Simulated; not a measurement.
# Sn2InNd, r2SCAN: a self-consistent calculation at fixed positions

Program: an electronic-structure code (development build), plane waves with its own PAW datasets. The cell is a known structure type with other elements put in, then strained and with its atoms displaced. It was generated, and needn't be a real material.

## Input

Lengths are in Å, energies in eV and positions fractional. Keys for the starting density, mixing and convergence are left out.

```yaml
crystal:
  lattice:
    - [0.017027, 3.755768, 3.895423]
    - [3.82383, 0.01336, 3.89909]
    - [3.73072, 3.666325, 0.10647]
  atoms:
    - { symbol: Sn, position: [0.168016, 0.292188, 0.300868] }
    - { symbol: Sn, position: [0.795987, 0.724422, 0.748159] }
    - { symbol: In, position: [0.014426, 0.98978, 0.985993] }
    - { symbol: Nd, position: [0.453804, 0.484241, 0.483106] }
kpoints:
  mp_grid: { grid: [4, 4, 4], shift: [0.0, 0.0, 0.5] }
magnetization:
  spin_polarized: false
scf:
  occupations: { method: fermi_dirac }
  lower_state_search: standard
hamiltonian:
  pseudopotentials: { kind: paw }
  xc: r2scan
basis:
  ecutwfc: 500
```

## Result

- Free energy: -25032.1622 eV per cell, -6258.0405 eV per atom (its zero depends on the PAW datasets)
- Energy extrapolated to zero smearing: -25031.9979 eV per cell
- Valence electrons: 55
- k-points at the start of the run: 32
- Spin: not polarised

Electrons near each atom are the smooth valence density's integral over a sphere (radii in Å: Sn 1.40, In 1.40, Nd 1.40). The spheres may overlap, only waves up to 11 Å⁻¹ are summed, and the values aren't ionic charges.

| Atom | Electrons |
|---|---|
| Sn 1 | 12.33 |
| Sn 2 | 12.31 |
| In 3 | 11.41 |
| Nd 4 | 11.63 |

Long-wave Fourier components of the smooth valence density, as its integral over the cell times exp(-iG·r), in electrons:

| h k l | d, Å | Re | Im |
|---|---|---|---|
| 1 1 1 | 4.404 | 1.03 | -3.93 |
| 0 1 0 | 4.385 | -4.07 | -0.10 |
| 1 0 0 | 4.382 | 8.99 | -2.68 |
| 0 0 1 | 4.244 | -2.92 | 0.34 |
| 1 1 0 | 3.842 | -2.36 | 1.86 |
| 0 1 1 | 3.767 | -0.65 | 6.81 |
| 1 0 1 | 3.703 | -2.26 | 3.98 |
| 1 2 1 | 2.730 | 26.2 | 2.02 |
| 2 1 1 | 2.704 | 24.1 | 4.02 |
| 1 -1 0 | 2.669 | 23.8 | 1.99 |
| 1 0 -1 | 2.651 | 23.7 | 3.04 |
| 0 1 -1 | 2.630 | 26.5 | 1.27 |
| 1 1 2 | 2.613 | 24.7 | 0.61 |
| 2 2 1 | 2.337 | 5.65 | -3.27 |

This state isn't known to be the ground state.
